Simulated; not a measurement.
# Cs2Ni2I5Pd, a composed functional: a self-consistent calculation at fixed positions

Program: an electronic-structure code (development build), plane waves with its own PAW datasets. The cell is a crystal's, with a point defect. It was generated, and needn't be a real material.

## Input

Lengths are in Å, energies in eV and positions fractional. Keys for the starting density, mixing and convergence are left out.

```yaml
crystal:
  lattice:
    - [7.687991, 0.14776, 0.118064]
    - [-3.716032, 6.812906, -0.127053]
    - [0.098908, -0.0658, 6.841734]
  atoms:
    - { symbol: Cs, position: [0.333969, 0.665501, 0.760808] }
    - { symbol: Cs, position: [0.667766, 0.336579, 0.252449] }
    - { symbol: Ni, position: [0.995829, 0.992823, 0.011334] }
    - { symbol: Ni, position: [0.99236, 0.001941, 0.486729] }
    - { symbol: I, position: [0.150968, 0.325966, 0.24627] }
    - { symbol: I, position: [0.850663, 0.163024, 0.74683] }
    - { symbol: I, position: [0.693174, 0.842091, 0.243662] }
    - { symbol: I, position: [0.840995, 0.681563, 0.752439] }
    - { symbol: Pd, position: [0.15906, 0.841411, 0.241787] }
    - { symbol: I, position: [0.309845, 0.155021, 0.749861] }
kpoints:
  mp_grid: { grid: [3, 3, 3], shift: [0.0, 0.5, 0.5] }
magnetization:
  spin_polarized: false
scf:
  occupations: { method: methfessel_paxton, width: 0.1879 }
  lower_state_search: "off"
hamiltonian:
  pseudopotentials: { kind: paw }
  xc: { exchange: { rpbe: 0.29, rpw86: 0.71 }, correlation: pbe }
basis:
  ecutwfc: 420
```

## Result

- Free energy: -67921.8182 eV per cell, -6792.1818 eV per atom (its zero depends on the PAW datasets)
- Energy extrapolated to zero smearing: -67921.8111 eV per cell
- Valence electrons: 157
- k-points at the start of the run: 14
- Spin: not polarised

Electrons near each atom are the smooth valence density's integral over a sphere (radii in Å: Cs 1.40, Ni 1.38, I 1.40, Pd 1.40). The spheres may overlap, only waves up to 11 Å⁻¹ are summed, and the values aren't ionic charges.

| Atom | Electrons |
|---|---|
| Cs 1 | 6.68 |
| Cs 2 | 6.68 |
| Ni 3 | 17.34 |
| Ni 4 | 17.30 |
| I 5 | 15.08 |
| I 6 | 15.11 |
| I 7 | 15.12 |
| I 8 | 15.08 |
| Pd 9 | 17.03 |
| I 10 | 15.07 |

Long-wave Fourier components of the smooth valence density, as its integral over the cell times exp(-iG·r), in electrons:

| h k l | d, Å | Re | Im |
|---|---|---|---|
| 0 1 0 | 6.882 | 47.0 | 1.88 |
| 0 0 1 | 6.838 | 2.11 | -3.83 |
| 1 0 0 | 6.819 | 50.9 | 0.23 |
| 1 -1 0 | 6.601 | 46.7 | 0.05 |
| 0 1 -1 | 4.901 | -12.7 | 5.32 |
| 1 0 1 | 4.870 | -10.8 | -4.67 |
| 1 -1 1 | 4.837 | 9.99 | -2.04 |
| 0 1 1 | 4.802 | 13.0 | -0.16 |
| 1 0 -1 | 4.788 | 11.2 | 2.28 |
| 1 -1 -1 | 4.666 | -9.44 | -0.48 |
| 1 1 0 | 4.007 | 16.9 | 0.41 |
| 1 -2 0 | 3.874 | 13.0 | -2.56 |
| 2 -1 0 | 3.841 | 13.8 | 4.90 |
| 1 1 -1 | 3.460 | -2.88 | 4.55 |

This state isn't known to be the ground state.
